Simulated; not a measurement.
# Ba2CuClN2, LDA +U: a self-consistent calculation at fixed positions

Program: an electronic-structure code (development build), plane waves with its own PAW datasets. The cell is a known structure type with other elements put in, then strained and with its atoms displaced. It was generated, and needn't be a real material.

## Input

Lengths are in Å, energies in eV and positions fractional. Keys for the starting density, mixing and convergence are left out.

```yaml
crystal:
  lattice:
    - [2.133763, 3.708402, -0.000737]
    - [-2.126387, 3.704143, -0.005255]
    - [0.007633, -2.478576, 9.514731]
  atoms:
    - { symbol: Ba, position: [0.256694, 0.263561, 0.76647] }
    - { symbol: Ba, position: [0.74408, 0.743944, 0.237152] }
    - { symbol: Cu, position: [0.500452, 0.485242, 0.493882] }
    - { symbol: Cl, position: [0.004008, 0.002971, 0.997079] }
    - { symbol: "N", position: [0.432194, 0.439007, 0.309345] }
    - { symbol: "N", position: [0.569131, 0.572623, 0.688124] }
kpoints:
  mp_grid: { grid: [5, 5, 2], shift: [0.5, 0.0, 0.0] }
magnetization:
  spin_polarized: true
scf:
  occupations: { method: gaussian, width: 0.0132 }
hamiltonian:
  pseudopotentials: { kind: paw }
  xc: lda
  hubbard:
    projectors: all-electron-ortho-atomic
    sites: [{ species: Cu, l: d, u: 6.1, j: 0.65 }]
    double_counting: amf
basis:
  ecutwfc: 420
```

## Result

- Free energy: -19910.6487 eV per cell, -3318.4415 eV per atom (its zero depends on the PAW datasets)
- Energy extrapolated to zero smearing: -19910.6487 eV per cell
- Valence electrons: 56
- k-points at the start of the run: 26
- Spin: collinear
- Total spin moment of the cell: about 2.0 μB

Electrons near each atom are the smooth valence density's integral over a sphere (radii in Å: Ba 1.40, Cu 1.40, Cl 1.28, N 1.02). The spheres may overlap, only waves up to 11 Å⁻¹ are summed, and the values aren't ionic charges. The spin moments are the program's own, from other spheres that don't overlap.

| Atom | Electrons | Spin moment, μB |
|---|---|---|
| Ba 1 | 7.43 | 0.05 |
| Ba 2 | 7.43 | 0.05 |
| Cu 3 | 19.18 | 0.47 |
| Cl 4 | 6.18 | 0.01 |
| N 5 | 4.78 | 0.44 |
| N 6 | 4.68 | 0.51 |

Eigenvalues of the Hubbard occupation matrices (spin up; spin down):

- Cu 3 3d: 0.91 0.99 0.99 1.00 1.00; 0.80 0.80 0.91 1.00 1.00

Long-wave Fourier components of the smooth valence density, as its integral over the cell times exp(-iG·r), in electrons:

| h k l | d, Å | Re | Im |
|---|---|---|---|
| 0 0 1 | 9.513 | -13.8 | -0.63 |
| 0 0 2 | 4.756 | 3.46 | 1.67 |
| 1 1 -1 | 3.676 | -18.6 | -0.71 |
| 1 0 0 | 3.667 | -18.8 | -0.04 |
| 0 1 0 | 3.659 | -19.0 | -1.25 |
| 1 1 0 | 3.586 | 15.9 | 1.24 |
| 1 0 -1 | 3.578 | 16.4 | -0.99 |
| 0 1 -1 | 3.575 | 16.4 | 0.54 |
| 1 1 -2 | 3.291 | 27.3 | -0.17 |
| 1 0 1 | 3.284 | 26.5 | 0.40 |
| 0 1 1 | 3.274 | 26.4 | 1.71 |
| 0 0 3 | 3.171 | -6.50 | -1.26 |
| 1 1 1 | 3.106 | -8.99 | -2.04 |
| 0 1 -2 | 3.103 | -9.11 | -0.58 |

This state isn't known to be the ground state.
